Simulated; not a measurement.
# K4O4Ag4, a composed functional: a self-consistent calculation at fixed positions

Program: an electronic-structure code (development build), plane waves with its own PAW datasets. The cell matches entry 1509422 of the Crystallography Open Database, at 0.977 times its volume per atom.

## Input

Lengths are in Å, energies in eV and positions fractional. Keys for the starting density, mixing and convergence are left out.

```yaml
crystal:
  lattice:
    - [0.0, 0.0, 5.40291]
    - [4.908263, -4.908263, 2.701455]
    - [4.908263, 4.908263, -2.701455]
  atoms:
    - { symbol: K, position: [0.7661, 0.178, 0.178] }
    - { symbol: K, position: [0.0559, 0.178, 0.822] }
    - { symbol: K, position: [0.7661, 0.822, 0.822] }
    - { symbol: K, position: [0.4119, 0.822, 0.178] }
    - { symbol: O, position: [0.2538, 0.2058, 0.2058] }
    - { symbol: O, position: [0.5404, 0.2058, 0.7942] }
    - { symbol: O, position: [0.2538, 0.7942, 0.7942] }
    - { symbol: O, position: [0.952, 0.7942, 0.2058] }
    - { symbol: Ag, position: [0.398, 0.204, 0.5] }
    - { symbol: Ag, position: [0.398, 0.5, 0.796] }
    - { symbol: Ag, position: [0.102, 0.796, 0.5] }
    - { symbol: Ag, position: [0.102, 0.5, 0.204] }
kpoints:
  mp_grid: { grid: [4, 3, 3], shift: [0.5, 0.0, 0.0] }
magnetization:
  spin_polarized: false
scf:
  occupations: { method: fermi_dirac }
  lower_state_search: "off"
hamiltonian:
  pseudopotentials: { kind: paw }
  xc:
    exchange: { pbe: { weight: 1.0, kappa: 1.07, mu: 0.2723 } }
    correlation: { pbe: { weight: 1.0, beta: 0.0725 } }
basis:
  ecutwfc: 420
```

## Result

- Free energy: -39037.3852 eV per cell, -3253.1154 eV per atom (its zero depends on the PAW datasets)
- Energy extrapolated to zero smearing: -39037.3851 eV per cell
- Valence electrons: 136
- k-points at the start of the run: 12
- Spin: not polarised

Electrons near each atom are the smooth valence density's integral over a sphere (radii in Å: K 1.40, O 0.95, Ag 1.40). The spheres may overlap, only waves up to 11 Å⁻¹ are summed, and the values aren't ionic charges.

| Atom | Electrons |
|---|---|
| K 1 | 7.90 |
| K 2 | 7.90 |
| K 3 | 7.90 |
| K 4 | 7.90 |
| O 5 | 5.63 |
| O 6 | 5.63 |
| O 7 | 5.63 |
| O 8 | 5.63 |
| Ag 9 | 18.24 |
| Ag 10 | 18.24 |
| Ag 11 | 18.24 |
| Ag 12 | 18.24 |

Long-wave Fourier components of the smooth valence density, as its integral over the cell times exp(-iG·r), in electrons:

| h k l | d, Å | Re | Im |
|---|---|---|---|
| 0 0 1 | 6.941 | -4.79 | 0.00 |
| 0 1 0 | 6.941 | -4.79 | 0.00 |
| 0 1 1 | 4.908 | -11.4 | 0.00 |
| 0 1 -1 | 4.908 | -11.4 | 0.00 |
| 1 0 0 | 4.733 | 1.63 | -38.5 |
| 1 0 -1 | 4.733 | 1.63 | 38.5 |
| 1 1 0 | 4.733 | 1.63 | 38.5 |
| 1 1 -1 | 4.733 | 1.63 | -38.5 |
| 0 0 2 | 3.471 | -26.3 | 0.00 |
| 0 2 0 | 3.471 | -26.3 | 0.00 |
| 1 0 1 | 3.407 | -0.09 | -8.43 |
| 1 0 -2 | 3.407 | -0.09 | 8.43 |
| 1 1 1 | 3.407 | -0.09 | 8.43 |
| 1 1 -2 | 3.407 | -0.09 | -8.43 |

This state isn't known to be the ground state.
